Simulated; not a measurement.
# Hg2Al2Br8, r2SCAN with spin-orbit coupling: a self-consistent calculation at fixed positions

Program: an electronic-structure code (development build), plane waves with its own PAW datasets. The cell is a known structure type with other elements put in, then strained and with its atoms displaced. It was generated, and needn't be a real material.

## Input

Lengths are in Å, energies in eV and positions fractional. Keys for the starting density, mixing and convergence are left out.

```yaml
crystal:
  lattice:
    - [5.961883, -0.086371, 0.052329]
    - [-0.086371, 5.729838, 0.14862]
    - [0.09681, 0.274952, 11.060024]
  atoms:
    - { symbol: Hg, position: [0.519737, 0.484422, 0.505152] }
    - { symbol: Hg, position: [0.501533, 0.478796, 0.991244] }
    - { symbol: Al, position: [0.509513, 0.017288, 0.2566] }
    - { symbol: Al, position: [0.009144, 0.491652, 0.741238] }
    - { symbol: Br, position: [0.735583, 0.239129, 0.369184] }
    - { symbol: Br, position: [0.231506, 0.273764, 0.615809] }
    - { symbol: Br, position: [0.265207, 0.759964, 0.378195] }
    - { symbol: Br, position: [0.753485, 0.745598, 0.615665] }
    - { symbol: Br, position: [0.74854, 0.782682, 0.124601] }
    - { symbol: Br, position: [0.220509, 0.748417, 0.86367] }
    - { symbol: Br, position: [0.270271, 0.251766, 0.132785] }
    - { symbol: Br, position: [0.78164, 0.278909, 0.853321] }
kpoints:
  mp_grid: { grid: [3, 3, 2], shift: [0.5, 0.5, 0.5] }
magnetization:
  noncollinear: true
  spin_orbit: true
scf:
  occupations: { method: fermi_dirac }
hamiltonian:
  pseudopotentials: { kind: paw_fr }
  xc: r2scan
basis:
  ecutwfc: 500
```

## Result

- Free energy: -51007.8991 eV per cell, -4250.6583 eV per atom (its zero depends on the PAW datasets)
- Energy extrapolated to zero smearing: -51007.8537 eV per cell
- Valence electrons: 102
- k-points at the start of the run: 9
- Spin: spinor wavefunctions, with every site's spin moment under 0.01 μB

Electrons near each atom are the smooth valence density's integral over a sphere (radii in Å: Hg 1.40, Al 1.40, Br 1.40). The spheres may overlap, only waves up to 11 Å⁻¹ are summed, and the values aren't ionic charges.

| Atom | Electrons |
|---|---|
| Hg 1 | 18.92 |
| Hg 2 | 18.80 |
| Al 3 | 2.20 |
| Al 4 | 2.40 |
| Br 5 | 6.25 |
| Br 6 | 6.30 |
| Br 7 | 6.17 |
| Br 8 | 6.21 |
| Br 9 | 6.09 |
| Br 10 | 6.14 |
| Br 11 | 6.26 |
| Br 12 | 6.29 |

Long-wave Fourier components of the smooth valence density, as its integral over the cell times exp(-iG·r), in electrons:

| h k l | d, Å | Re | Im |
|---|---|---|---|
| 0 0 1 | 11.048 | -1.82 | 1.74 |
| 1 0 0 | 5.959 | -33.6 | 2.48 |
| 0 1 0 | 5.722 | -34.5 | -4.08 |
| 0 0 2 | 5.524 | 29.0 | 0.58 |
| 1 0 1 | 5.286 | 0.67 | 3.16 |
| 1 0 -1 | 5.204 | 0.80 | -6.56 |
| 0 1 1 | 5.191 | 0.10 | -7.48 |
| 0 1 -1 | 4.978 | 0.56 | 6.48 |
| 1 -1 0 | 4.191 | 28.1 | -4.80 |
| 1 0 2 | 4.089 | -30.1 | 1.39 |
| 0 1 2 | 4.080 | -30.0 | -2.68 |
| 1 1 0 | 4.067 | 28.0 | 2.39 |
| 1 0 -2 | 4.014 | -30.6 | 1.53 |
| 1 -1 -1 | 3.951 | 0.31 | 0.10 |

This state isn't known to be the ground state.
